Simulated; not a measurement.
# VB7N8, PBE: a self-consistent calculation at fixed positions

Program: an electronic-structure code (development build), plane waves with its own PAW datasets. The cell is a crystal's, with a point defect. It was generated, and needn't be a real material.

## Input

Lengths are in Å, energies in eV and positions fractional. Keys for the starting density, mixing and convergence are left out.

```yaml
crystal:
  lattice:
    - [0.0, 3.59790288, 3.59790288]
    - [3.59790288, 0.0, 3.59790288]
    - [3.59790288, 3.59790288, 0.0]
  atoms:
    - { symbol: V, position: [0.0, 0.0, 0.0], spin: 1.0 }
    - { symbol: B, position: [0.0, 0.0, 0.5] }
    - { symbol: B, position: [0.0, 0.5, 0.0] }
    - { symbol: B, position: [0.0, 0.5, 0.5] }
    - { symbol: B, position: [0.5, 0.0, 0.0] }
    - { symbol: B, position: [0.5, 0.0, 0.5] }
    - { symbol: B, position: [0.5, 0.5, 0.0] }
    - { symbol: B, position: [0.5, 0.5, 0.5] }
    - { symbol: "N", position: [0.136047497, 0.136047497, 0.136047497] }
    - { symbol: "N", position: [0.136047497, 0.136047497, 0.591857509] }
    - { symbol: "N", position: [0.136047497, 0.591857509, 0.136047497] }
    - { symbol: "N", position: [0.125, 0.625, 0.625] }
    - { symbol: "N", position: [0.591857509, 0.136047497, 0.136047497] }
    - { symbol: "N", position: [0.625, 0.125, 0.625] }
    - { symbol: "N", position: [0.625, 0.625, 0.125] }
    - { symbol: "N", position: [0.625, 0.625, 0.625] }
kpoints:
  mp_grid: { grid: [4, 4, 4], shift: [0.0, 0.0, 0.0] }
magnetization:
  spin_polarized: true
scf:
  occupations: { method: fermi_dirac }
hamiltonian:
  pseudopotentials: { kind: paw }
  xc: pbe
basis:
  ecutwfc: 420
total_charge: 1
```

## Result

- Free energy: -7101.9340 eV per cell, -443.8709 eV per atom (its zero depends on the PAW datasets)
- Energy extrapolated to zero smearing: -7101.8958 eV per cell
- Valence electrons: 73
- k-points at the start of the run: 8
- Spin: collinear
- Total spin moment of the cell: about 1.0 μB

Electrons near each atom are the smooth valence density's integral over a sphere (radii in Å: V 1.40, B 1.15, N 1.02). The spheres may overlap, only waves up to 11 Å⁻¹ are summed, and the values aren't ionic charges. The spin moments are the program's own, from other spheres that don't overlap.

| Atom | Electrons | Spin moment, μB |
|---|---|---|
| V 1 | 15.35 | 0.61 |
| B 2 | 4.49 | 0.01 |
| B 3 | 4.49 | 0.01 |
| B 4 | 4.49 | 0.01 |
| B 5 | 4.49 | 0.01 |
| B 6 | 4.49 | 0.01 |
| B 7 | 4.49 | 0.01 |
| B 8 | 4.31 | 0.00 |
| N 9 | 5.68 | -0.01 |
| N 10 | 5.68 | -0.01 |
| N 11 | 5.68 | -0.01 |
| N 12 | 5.49 | 0.00 |
| N 13 | 5.68 | -0.01 |
| N 14 | 5.49 | 0.00 |
| N 15 | 5.49 | 0.00 |
| N 16 | 5.49 | 0.00 |

Long-wave Fourier components of the smooth valence density, as its integral over the cell times exp(-iG·r), in electrons:

| h k l | d, Å | Re | Im |
|---|---|---|---|
| 0 1 0 | 4.154 | 7.00 | -1.25 |
| 1 0 0 | 4.154 | 7.00 | -1.25 |
| 0 0 1 | 4.154 | 7.00 | -1.25 |
| 1 1 1 | 4.154 | 7.00 | 1.25 |
| 0 1 1 | 3.598 | 5.61 | 0.00 |
| 1 0 1 | 3.598 | 5.61 | 0.00 |
| 1 1 0 | 3.598 | 5.61 | 0.00 |
| 1 -1 0 | 2.544 | 6.66 | 0.00 |
| 0 1 -1 | 2.544 | 6.66 | 0.00 |
| 1 0 -1 | 2.544 | 6.66 | 0.00 |
| 1 2 1 | 2.544 | 6.66 | 0.00 |
| 2 1 1 | 2.544 | 6.66 | 0.00 |
| 1 1 2 | 2.544 | 6.66 | 0.00 |
| 0 2 1 | 2.170 | 5.57 | 0.34 |

This state isn't known to be the ground state.
